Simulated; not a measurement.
# Si4Ir4, PBE: a self-consistent calculation at fixed positions

Program: an electronic-structure code (development build), plane waves with its own PAW datasets. The cell is disordered. It was generated, and needn't be a real material.

## Input

Lengths are in Å, energies in eV and positions fractional. Keys for the starting density, mixing and convergence are left out.

```yaml
crystal:
  lattice:
    - [4.599377, 0.263633, 0.554832]
    - [0.331717, 4.746871, -0.224197]
    - [0.47752, 0.622992, 5.801676]
  atoms:
    - { symbol: Si, position: [0.990683, 0.049433, 0.104254] }
    - { symbol: Si, position: [0.93572, 0.224625, 0.632458] }
    - { symbol: Si, position: [0.793081, 0.754435, 0.469375] }
    - { symbol: Si, position: [0.269197, 0.619945, 0.262012] }
    - { symbol: Ir, position: [0.429018, 0.098767, 0.29826] }
    - { symbol: Ir, position: [0.881229, 0.568692, 0.0165] }
    - { symbol: Ir, position: [0.365905, 0.487031, 0.667369] }
    - { symbol: Ir, position: [0.496632, 0.958364, 0.845381] }
kpoints:
  mp_grid: { grid: [4, 4, 3], shift: [0.5, 0.0, 0.0] }
magnetization:
  spin_polarized: false
scf:
  occupations: { method: fermi_dirac, width: 0.0746 }
  lower_state_search: "off"
hamiltonian:
  pseudopotentials: { kind: paw }
  xc: pbe
basis:
  ecutwfc: 420
```

## Result

- Free energy: -50284.1274 eV per cell, -6285.5159 eV per atom (its zero depends on the PAW datasets)
- Energy extrapolated to zero smearing: -50284.0805 eV per cell
- Valence electrons: 84
- k-points at the start of the run: 24
- Spin: not polarised

Electrons near each atom are the smooth valence density's integral over a sphere (radii in Å: Si 1.40, Ir 1.40). The spheres may overlap, only waves up to 11 Å⁻¹ are summed, and the values aren't ionic charges.

| Atom | Electrons |
|---|---|
| Si 1 | 3.69 |
| Si 2 | 3.30 |
| Si 3 | 3.68 |
| Si 4 | 3.71 |
| Ir 5 | 16.07 |
| Ir 6 | 15.98 |
| Ir 7 | 16.01 |
| Ir 8 | 16.02 |

Long-wave Fourier components of the smooth valence density, as the integral over the cell of the density times exp(-iG·r), in electrons:

| h k l | d, Å | Re | Im |
|---|---|---|---|
| 0 0 1 | 5.725 | 8.48 | 6.28 |
| 0 1 0 | 4.725 | -0.77 | 1.13 |
| 1 0 0 | 4.514 | -19.6 | -5.98 |
| 1 0 1 | 3.948 | 11.3 | 4.90 |
| 0 1 1 | 3.721 | -5.52 | -0.34 |
| 0 1 -1 | 3.572 | 5.21 | 16.1 |
| 1 1 0 | 3.458 | -23.9 | 4.16 |
| 1 0 -1 | 3.244 | 6.06 | 17.5 |
| 1 1 1 | 3.234 | -16.3 | -2.47 |
| 1 -1 0 | 3.099 | -10.3 | -6.90 |
| 0 0 2 | 2.862 | -6.65 | 2.86 |
| 1 -1 1 | 2.860 | -27.0 | -5.55 |
| 1 1 -1 | 2.746 | -10.5 | -14.6 |
| 1 0 2 | 2.670 | 17.4 | 3.33 |

This state isn't known to be the ground state.
